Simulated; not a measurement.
# Se8K4Ge2, PBEsol: a self-consistent calculation at fixed positions

Program: an electronic-structure code (development build), plane waves with its own PAW datasets. The cell is a slab in vacuum. It was generated, and needn't be a real material.

## Input

Lengths are in Å, energies in eV and positions fractional. Keys for the starting density, mixing and convergence are left out.

```yaml
crystal:
  lattice:
    - [7.485306, 0.0, 0.0]
    - [0.245485, 10.474563, 0.0]
    - [0.0, 0.0, 22.76362439]
  atoms:
    - { symbol: Se, position: [0.735945, 0.436295, 0.45079418] }
    - { symbol: Se, position: [0.23126, 0.569405, 0.42540613] }
    - { symbol: Se, position: [0.732151, 0.063626, 0.4537276] }
    - { symbol: Se, position: [0.221501, 0.936923, 0.42878851] }
    - { symbol: K, position: [0.935969, 0.760973, 0.46869495] }
    - { symbol: K, position: [0.430686, 0.244879, 0.41287703] }
    - { symbol: Se, position: [0.144624, 0.748488, 0.58553355] }
    - { symbol: Se, position: [0.124819, 0.261123, 0.52044622] }
    - { symbol: Ge, position: [0.411712, 0.749217, 0.42879861] }
    - { symbol: Ge, position: [0.917074, 0.253295, 0.45152032] }
    - { symbol: Se, position: [0.565349, 0.754861, 0.5179762] }
    - { symbol: Se, position: [0.587853, 0.25019, 0.58712297] }
    - { symbol: K, position: [0.400129, 0.998011, 0.5508934] }
    - { symbol: K, position: [0.390493, 0.502717, 0.54986555] }
kpoints:
  mp_grid: { grid: [3, 2, 1], shift: [0.0, 0.5, 0.0] }
magnetization:
  spin_polarized: false
scf:
  occupations: { method: fermi_dirac }
hamiltonian:
  pseudopotentials: { kind: paw }
  xc: pbesol
basis:
  ecutwfc: 420
```

## Result

- Free energy: -57966.0974 eV per cell, -4140.4355 eV per atom (its zero depends on the PAW datasets)
- Energy extrapolated to zero smearing: -57965.7285 eV per cell
- Valence electrons: 192
- k-points at the start of the run: 3
- Spin: not polarised

Electrons near each atom are the smooth valence density's integral over a sphere (radii in Å: Se 1.40, K 1.40, Ge 1.40). The spheres may overlap, only waves up to 11 Å⁻¹ are summed, and the values aren't ionic charges.

| Atom | Electrons |
|---|---|
| Se 1 | 14.89 |
| Se 2 | 14.90 |
| Se 3 | 14.84 |
| Se 4 | 14.89 |
| K 5 | 7.90 |
| K 6 | 7.84 |
| Se 7 | 14.67 |
| Se 8 | 14.98 |
| Ge 9 | 12.94 |
| Ge 10 | 13.03 |
| Se 11 | 14.97 |
| Se 12 | 14.65 |
| K 13 | 7.87 |
| K 14 | 7.88 |

Long-wave Fourier components of the smooth valence density, as its integral over the cell times exp(-iG·r), in electrons:

| h k l | d, Å | Re | Im |
|---|---|---|---|
| 0 0 1 | 22.764 | -176 | -14.1 |
| 0 0 2 | 11.382 | 134 | 26.2 |
| 0 1 0 | 10.475 | -0.01 | 0.84 |
| 0 1 1 | 9.515 | 1.28 | -0.31 |
| 0 1 -1 | 9.515 | -1.58 | -0.62 |
| 0 1 2 | 7.707 | -1.68 | -0.70 |
| 0 1 -2 | 7.707 | 2.82 | -0.45 |
| 0 0 3 | 7.588 | -77.0 | -34.6 |
| 1 0 0 | 7.483 | -17.2 | -18.6 |
| 1 0 1 | 7.109 | 14.0 | 11.6 |
| 1 0 -1 | 7.109 | 15.6 | 18.3 |
| 1 0 2 | 6.253 | -8.67 | 1.65 |
| 1 0 -2 | 6.253 | -8.12 | -11.9 |
| 1 1 0 | 6.158 | 32.1 | -5.97 |

This state isn't known to be the ground state.
